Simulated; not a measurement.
# Ge8Li7, PBE: a self-consistent calculation at fixed positions

Program: an electronic-structure code (development build), plane waves with its own PAW datasets. The cell is a crystal's, with a point defect. It was generated, and needn't be a real material.

## Input

Lengths are in Å, energies in eV and positions fractional. Keys for the starting density, mixing and convergence are left out.

```yaml
crystal:
  lattice:
    - [-0.041355, 0.105277, 5.539672]
    - [4.865699, -5.23124, 2.646071]
    - [4.519263, 4.843448, -2.715883]
  atoms:
    - { symbol: Ge, position: [0.552639, 0.156924, 0.061662] }
    - { symbol: Ge, position: [0.218513, 0.444973, 0.156225] }
    - { symbol: Ge, position: [0.162567, 0.340581, 0.445978] }
    - { symbol: Ge, position: [0.982798, 0.058905, 0.335445] }
    - { symbol: Ge, position: [0.449714, 0.839476, 0.939536] }
    - { symbol: Ge, position: [0.793204, 0.550032, 0.842176] }
    - { symbol: Ge, position: [0.834503, 0.656739, 0.551694] }
    - { symbol: Ge, position: [0.991372, 0.952054, 0.655962] }
    - { symbol: Li, position: [0.961421, 0.192333, 0.960599] }
    - { symbol: Li, position: [0.648759, 0.54829, 0.19621] }
    - { symbol: Li, position: [0.69141, 0.297777, 0.54012] }
    - { symbol: Li, position: [0.036664, 0.799848, 0.050749] }
    - { symbol: Li, position: [0.344239, 0.459506, 0.802586] }
    - { symbol: Li, position: [0.300368, 0.693768, 0.454778] }
    - { symbol: Li, position: [0.495123, 0.044407, 0.695871] }
kpoints:
  mp_grid: { grid: [4, 3, 3], shift: [0.5, 0.0, 0.0] }
magnetization:
  spin_polarized: false
scf:
  occupations: { method: fermi_dirac }
  lower_state_search: "off"
hamiltonian:
  pseudopotentials: { kind: paw }
  xc: pbe
basis:
  ecutwfc: 420
```

## Result

- Free energy: -35795.7399 eV per cell, -2386.3827 eV per atom (its zero depends on the PAW datasets)
- Energy extrapolated to zero smearing: -35795.6858 eV per cell
- Valence electrons: 133
- k-points at the start of the run: 18
- Spin: not polarised

Electrons near each atom are the smooth valence density's integral over a sphere (radii in Å: Ge 1.40, Li 1.40). The spheres may overlap, only waves up to 11 Å⁻¹ are summed, and the values aren't ionic charges.

| Atom | Electrons |
|---|---|
| Ge 1 | 13.02 |
| Ge 2 | 13.09 |
| Ge 3 | 13.01 |
| Ge 4 | 13.04 |
| Ge 5 | 12.94 |
| Ge 6 | 13.07 |
| Ge 7 | 13.00 |
| Ge 8 | 13.02 |
| Li 9 | 2.77 |
| Li 10 | 2.77 |
| Li 11 | 2.81 |
| Li 12 | 2.76 |
| Li 13 | 2.77 |
| Li 14 | 2.73 |
| Li 15 | 2.76 |

Long-wave Fourier components of the smooth valence density, as its integral over the cell times exp(-iG·r), in electrons:

| h k l | d, Å | Re | Im |
|---|---|---|---|
| 0 1 0 | 7.170 | -2.62 | -1.80 |
| 0 0 1 | 6.627 | 0.80 | 1.61 |
| 0 1 -1 | 5.075 | 23.6 | -1.23 |
| 1 0 0 | 4.935 | 16.8 | 1.87 |
| 1 0 -1 | 4.793 | -15.8 | 0.76 |
| 1 1 -1 | 4.790 | -18.7 | 2.45 |
| 1 1 0 | 4.739 | -13.1 | 1.78 |
| 0 1 1 | 4.681 | -21.9 | 2.23 |
| 1 -1 0 | 3.615 | 12.9 | 2.04 |
| 0 2 0 | 3.585 | 14.8 | -2.54 |
| 1 -1 -1 | 3.484 | -50.9 | 1.82 |
| 1 2 -1 | 3.480 | 6.61 | 0.69 |
| 1 0 1 | 3.447 | -49.9 | -2.67 |
| 1 2 0 | 3.392 | 53.2 | 1.40 |

This state isn't known to be the ground state.
